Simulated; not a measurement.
# Si3Pd9Li3, PBE: a self-consistent calculation at fixed positions

Program: an electronic-structure code (development build), plane waves with its own PAW datasets. The cell is a known structure type with other elements put in, at an estimated volume. It was generated, and needn't be a real material.

## Input

Lengths are in Å, energies in eV and positions fractional. Keys for the starting density, mixing and convergence are left out.

```yaml
crystal:
  lattice:
    - [4.736745, 8.204282, 0.0]
    - [-4.736745, 8.204282, 0.0]
    - [0.0, 0.0, 2.839175]
  atoms:
    - { symbol: Si, position: [0.0, 0.0, 0.5] }
    - { symbol: Si, position: [0.3333, 0.3334, 0.0] }
    - { symbol: Si, position: [0.6667, 0.6666, 0.0] }
    - { symbol: Pd, position: [0.5169, 0.3212, 0.5] }
    - { symbol: Pd, position: [0.3212, 0.1619, 0.5] }
    - { symbol: Pd, position: [0.1619, 0.5169, 0.5] }
    - { symbol: Pd, position: [0.8381, 0.6788, 0.5] }
    - { symbol: Pd, position: [0.4831, 0.8381, 0.5] }
    - { symbol: Pd, position: [0.6788, 0.4831, 0.5] }
    - { symbol: Li, position: [0.3314, 0.6686, 0.0] }
    - { symbol: Li, position: [0.6686, 0.0, 0.0] }
    - { symbol: Li, position: [0.0, 0.3314, 0.0] }
    - { symbol: Pd, position: [0.8221, 0.1779, 0.0] }
    - { symbol: Pd, position: [0.1779, 0.0, 0.0] }
    - { symbol: Pd, position: [0.0, 0.8221, 0.0] }
kpoints:
  mp_grid: { grid: [3, 3, 6], shift: [0.0, 0.0, 0.0] }
magnetization:
  spin_polarized: false
scf:
  occupations: { method: cold, width: 0.1124 }
  lower_state_search: "off"
hamiltonian:
  pseudopotentials: { kind: paw }
  xc: pbe
basis:
  ecutwfc: 420
```

## Result

- Free energy: -65282.6484 eV per cell, -4352.1766 eV per atom (its zero depends on the PAW datasets)
- Energy extrapolated to zero smearing: -65282.6503 eV per cell
- Valence electrons: 183
- k-points at the start of the run: 16
- Spin: not polarised

Electrons near each atom are the smooth valence density's integral over a sphere (radii in Å: Si 1.40, Pd 1.40, Li 1.40). The spheres may overlap, only waves up to 11 Å⁻¹ are summed, and the values aren't ionic charges.

| Atom | Electrons |
|---|---|
| Si 1 | 5.08 |
| Si 2 | 5.11 |
| Si 3 | 5.11 |
| Pd 4 | 17.66 |
| Pd 5 | 17.66 |
| Pd 6 | 17.66 |
| Pd 7 | 17.66 |
| Pd 8 | 17.66 |
| Pd 9 | 17.66 |
| Li 10 | 2.62 |
| Li 11 | 2.62 |
| Li 12 | 2.62 |
| Pd 13 | 17.67 |
| Pd 14 | 17.67 |
| Pd 15 | 17.67 |

Long-wave Fourier components of the smooth valence density, as its integral over the cell times exp(-iG·r), in electrons:

| h k l | d, Å | Re | Im |
|---|---|---|---|
| 0 1 0 | 8.204 | 1.28 | 0.00 |
| 1 0 0 | 8.204 | 1.29 | 0.00 |
| 1 1 0 | 8.204 | 1.29 | 0.00 |
| 1 2 0 | 4.737 | 15.5 | -38.8 |
| 1 -1 0 | 4.737 | 15.5 | -38.8 |
| 2 1 0 | 4.737 | 15.5 | 38.8 |
| 0 2 0 | 4.102 | -6.08 | 0.00 |
| 2 0 0 | 4.102 | -6.08 | 0.00 |
| 2 2 0 | 4.102 | -6.08 | 0.00 |
| 1 3 0 | 3.101 | 4.34 | -1.11 |
| 1 -2 0 | 3.101 | 4.34 | -1.11 |
| 2 3 0 | 3.101 | 4.34 | -1.11 |
| 2 -1 0 | 3.101 | 4.34 | -1.11 |
| 3 1 0 | 3.101 | 4.34 | 1.11 |

This state isn't known to be the ground state.
